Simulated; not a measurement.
# MgTi3O12Sr4, PBE: a self-consistent calculation at fixed positions

Program: an electronic-structure code (development build), plane waves with its own PAW datasets. The cell is a crystal's, with a point defect. It was generated, and needn't be a real material.

## Input

Lengths are in Å, energies in eV and positions fractional. Keys for the starting density, mixing and convergence are left out.

```yaml
crystal:
  lattice:
    - [3.90850265, 3.90850265, 0.0]
    - [-3.90850265, 3.90850265, 0.0]
    - [0.0, 0.0, 7.81700531]
  atoms:
    - { symbol: Mg, position: [0.0, 0.0, 0.0] }
    - { symbol: Ti, position: [0.0, 0.0, 0.5] }
    - { symbol: Ti, position: [0.5, 0.5, 0.0] }
    - { symbol: Ti, position: [0.5, 0.5, 0.5] }
    - { symbol: O, position: [0.258377985, 0.741622015, 0.0], spin: 0.3333 }
    - { symbol: O, position: [0.25, 0.75, 0.5] }
    - { symbol: O, position: [0.741622015, 0.258377985, 0.0], spin: 0.3333 }
    - { symbol: O, position: [0.75, 0.25, 0.5] }
    - { symbol: O, position: [0.258377985, 0.258377985, 0.0], spin: 0.3333 }
    - { symbol: O, position: [0.25, 0.25, 0.5] }
    - { symbol: O, position: [0.741622015, 0.741622015, 0.0], spin: 0.3333 }
    - { symbol: O, position: [0.75, 0.75, 0.5] }
    - { symbol: O, position: [0.0, 0.0, 0.258377985], spin: 0.3333 }
    - { symbol: O, position: [0.0, 0.0, 0.741622015], spin: 0.3333 }
    - { symbol: O, position: [0.5, 0.5, 0.25] }
    - { symbol: O, position: [0.5, 0.5, 0.75] }
    - { symbol: Sr, position: [0.5, 0.0, 0.25] }
    - { symbol: Sr, position: [0.5, 0.0, 0.75] }
    - { symbol: Sr, position: [0.0, 0.5, 0.25] }
    - { symbol: Sr, position: [0.0, 0.5, 0.75] }
kpoints:
  mp_grid: { grid: [3, 3, 3], shift: [0.0, 0.0, 0.5] }
magnetization:
  spin_polarized: true
scf:
  occupations: { method: fermi_dirac, width: 0.0481 }
hamiltonian:
  pseudopotentials: { kind: paw }
  xc: pbe
basis:
  ecutwfc: 420
```

## Result

- Free energy: -30435.9477 eV per cell, -1521.7974 eV per atom (its zero depends on the PAW datasets)
- Energy extrapolated to zero smearing: -30435.9072 eV per cell
- Valence electrons: 158
- k-points at the start of the run: 6
- Spin: collinear
- Total spin moment of the cell: about 1.1 μB

Electrons near each atom are the smooth valence density's integral over a sphere (radii in Å: Mg 1.40, Ti 1.40, O 0.95, Sr 1.40). The spheres may overlap, only waves up to 11 Å⁻¹ are summed, and the values aren't ionic charges. The spin moments are the program's own, from other spheres that don't overlap.

| Atom | Electrons | Spin moment, μB |
|---|---|---|
| Mg 1 | 10.10 | 0.00 |
| Ti 2 | 12.31 | -0.01 |
| Ti 3 | 12.54 | -0.03 |
| Ti 4 | 12.08 | -0.01 |
| O 5 | 5.68 | 0.19 |
| O 6 | 5.72 | 0.03 |
| O 7 | 5.68 | 0.19 |
| O 8 | 5.72 | 0.03 |
| O 9 | 5.68 | 0.19 |
| O 10 | 5.72 | 0.03 |
| O 11 | 5.68 | 0.19 |
| O 12 | 5.72 | 0.03 |
| O 13 | 5.70 | 0.06 |
| O 14 | 5.70 | 0.06 |
| O 15 | 5.72 | 0.04 |
| O 16 | 5.72 | 0.04 |
| Sr 17 | 8.05 | 0.00 |
| Sr 18 | 8.05 | 0.00 |
| Sr 19 | 8.05 | 0.00 |
| Sr 20 | 8.05 | 0.00 |

Long-wave Fourier components of the smooth valence density, as its integral over the cell times exp(-iG·r), in electrons:

| h k l | d, Å | Re | Im |
|---|---|---|---|
| 0 0 1 | 7.817 | -2.13 | 0.00 |
| 0 1 0 | 5.527 | -2.32 | 0.00 |
| 1 0 0 | 5.527 | -2.32 | 0.00 |
| 0 1 1 | 4.513 | -2.61 | 0.00 |
| 0 1 -1 | 4.513 | -2.61 | 0.00 |
| 1 0 1 | 4.513 | -2.61 | 0.00 |
| 1 0 -1 | 4.513 | -2.61 | 0.00 |
| 0 0 2 | 3.909 | 29.9 | 0.00 |
| 1 1 0 | 3.909 | 30.0 | 0.00 |
| 1 -1 0 | 3.909 | 30.0 | 0.00 |
| 1 1 1 | 3.496 | -0.82 | 0.00 |
| 1 1 -1 | 3.496 | -0.82 | 0.00 |
| 1 -1 1 | 3.496 | -0.82 | 0.00 |
| 1 -1 -1 | 3.496 | -0.82 | 0.00 |

This state isn't known to be the ground state.
